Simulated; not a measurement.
# Tm2Os4, HSE06: a self-consistent calculation at fixed positions

Program: an electronic-structure code (development build), plane waves with its own PAW datasets. The cell is a known structure type with other elements put in, at an estimated volume. It was generated, and needn't be a real material.

## Input

Lengths are in Å, energies in eV and positions fractional. Keys for the starting density, mixing and convergence are left out.

```yaml
crystal:
  lattice:
    - [0.0, 3.827426, 3.827426]
    - [3.827426, 0.0, 3.827426]
    - [3.827426, 3.827426, 0.0]
  atoms:
    - { symbol: Tm, position: [0.0, 0.0, 0.0] }
    - { symbol: Tm, position: [0.25, 0.25, 0.25] }
    - { symbol: Os, position: [0.625, 0.625, 0.625] }
    - { symbol: Os, position: [0.125, 0.625, 0.625] }
    - { symbol: Os, position: [0.625, 0.625, 0.125] }
    - { symbol: Os, position: [0.625, 0.125, 0.625] }
kpoints:
  mp_grid: { grid: [2, 2, 2], shift: [0, 0, 0] }
magnetization:
  spin_polarized: false
scf:
  occupations: { method: fermi_dirac }
hamiltonian:
  pseudopotentials: { kind: paw }
  xc: hse06
basis:
  ecutwfc: 420
```

## Result

The hybrid ran on the mesh above. Its free energy and density were then corrected to a 4×4×4 mesh, by adding the change that a PBE run showed between the two meshes.

- Free energy: -71361.2162 eV per cell, -11893.5360 eV per atom (its zero depends on the PAW datasets)
- Valence electrons: 110
- Spin: not polarised

Electrons near each atom are the smooth valence density's integral over a sphere (radii in Å: Tm 1.40, Os 1.40). The spheres may overlap, only waves up to 11 Å⁻¹ are summed, and the values aren't ionic charges.

| Atom | Electrons |
|---|---|
| Tm 1 | 20.84 |
| Tm 2 | 20.84 |
| Os 3 | 14.87 |
| Os 4 | 14.87 |
| Os 5 | 14.87 |
| Os 6 | 14.87 |

Long-wave Fourier components of the smooth valence density, as the integral over the cell of the density times exp(-iG·r), in electrons:

| h k l | d, Å | Re | Im |
|---|---|---|---|
| 0 0 1 | 4.420 | 1.53 | -1.53 |
| 0 1 0 | 4.420 | 1.53 | -1.53 |
| 1 0 0 | 4.420 | 1.53 | -1.53 |
| 1 1 1 | 4.420 | 1.53 | 1.53 |
| 1 2 1 | 2.706 | 29.2 | 0.00 |
| 2 1 1 | 2.706 | 29.2 | 0.00 |
| 0 1 -1 | 2.706 | 29.2 | 0.00 |
| 1 0 -1 | 2.706 | 29.2 | 0.00 |
| 1 1 2 | 2.706 | 29.2 | 0.00 |
| 1 -1 0 | 2.706 | 29.2 | 0.00 |
| 0 1 2 | 2.308 | 22.2 | 22.2 |
| 0 2 1 | 2.308 | 22.2 | 22.2 |
| 1 0 2 | 2.308 | 22.2 | 22.2 |
| 1 1 -1 | 2.308 | 22.2 | -22.2 |

This state isn't known to be the ground state. Spin polarisation was switched off, and a magnetic state may lie much lower.
